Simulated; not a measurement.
# GdB4Ti2, r2SCAN: a self-consistent calculation at fixed positions

Program: an electronic-structure code (development build), plane waves with its own PAW datasets. The cell is a known structure type with other elements put in, at an estimated volume. It was generated, and needn't be a real material.

## Input

Lengths are in Å, energies in eV and positions fractional. Keys for the starting density, mixing and convergence are left out.

```yaml
crystal:
  lattice:
    - [-2.944052, 2.944052, 2.40542]
    - [2.944052, -2.944052, 2.40542]
    - [2.944052, 2.944052, -2.40542]
  atoms:
    - { symbol: Gd, position: [0.0, 0.0, 0.0] }
    - { symbol: B, position: [0.303, 0.303, 0.606] }
    - { symbol: B, position: [0.303, 0.697, 0.0] }
    - { symbol: B, position: [0.697, 0.697, 0.394] }
    - { symbol: B, position: [0.697, 0.303, 0.0] }
    - { symbol: Ti, position: [0.75, 0.25, 0.5] }
    - { symbol: Ti, position: [0.25, 0.75, 0.5] }
kpoints:
  mp_grid: { grid: [5, 5, 4], shift: [0.0, 0.0, 0.0] }
magnetization:
  spin_polarized: false
scf:
  occupations: { method: fermi_dirac }
  lower_state_search: standard
hamiltonian:
  pseudopotentials: { kind: paw }
  xc: r2scan
basis:
  ecutwfc: 500
```

## Result

- Free energy: -14972.5300 eV per cell, -2138.9329 eV per atom (its zero depends on the PAW datasets)
- Energy extrapolated to zero smearing: -14972.4307 eV per cell
- Valence electrons: 54
- k-points at the start of the run: 33
- Spin: not polarised

Electrons near each atom are the smooth valence density's integral over a sphere (radii in Å: Gd 1.40, B 1.15, Ti 1.40). The spheres may overlap, only waves up to 11 Å⁻¹ are summed, and the values aren't ionic charges.

| Atom | Electrons |
|---|---|
| Gd 1 | 16.12 |
| B 2 | 2.62 |
| B 3 | 2.61 |
| B 4 | 2.62 |
| B 5 | 2.61 |
| Ti 6 | 11.37 |
| Ti 7 | 11.37 |

Long-wave Fourier components of the smooth valence density, as its integral over the cell times exp(-iG·r), in electrons:

| h k l | d, Å | Re | Im |
|---|---|---|---|
| 0 0 1 | 4.163 | -4.13 | 0.00 |
| 1 -1 0 | 4.163 | -4.12 | 0.00 |
| 0 1 0 | 3.725 | 10.1 | 0.00 |
| 0 1 -1 | 3.725 | 10.1 | 0.00 |
| 1 0 0 | 3.725 | 10.1 | 0.00 |
| 1 0 -1 | 3.725 | 10.1 | 0.00 |
| 1 -1 1 | 2.944 | 20.6 | 0.00 |
| 1 -1 -1 | 2.944 | 20.6 | 0.00 |
| 1 1 -1 | 2.405 | 0.32 | 0.00 |
| 0 1 1 | 2.310 | 8.72 | 0.00 |
| 0 1 -2 | 2.310 | 8.71 | 0.00 |
| 1 0 1 | 2.310 | 8.72 | 0.00 |
| 1 0 -2 | 2.310 | 8.71 | 0.00 |
| 1 -2 0 | 2.310 | 8.71 | 0.00 |

This state isn't known to be the ground state.
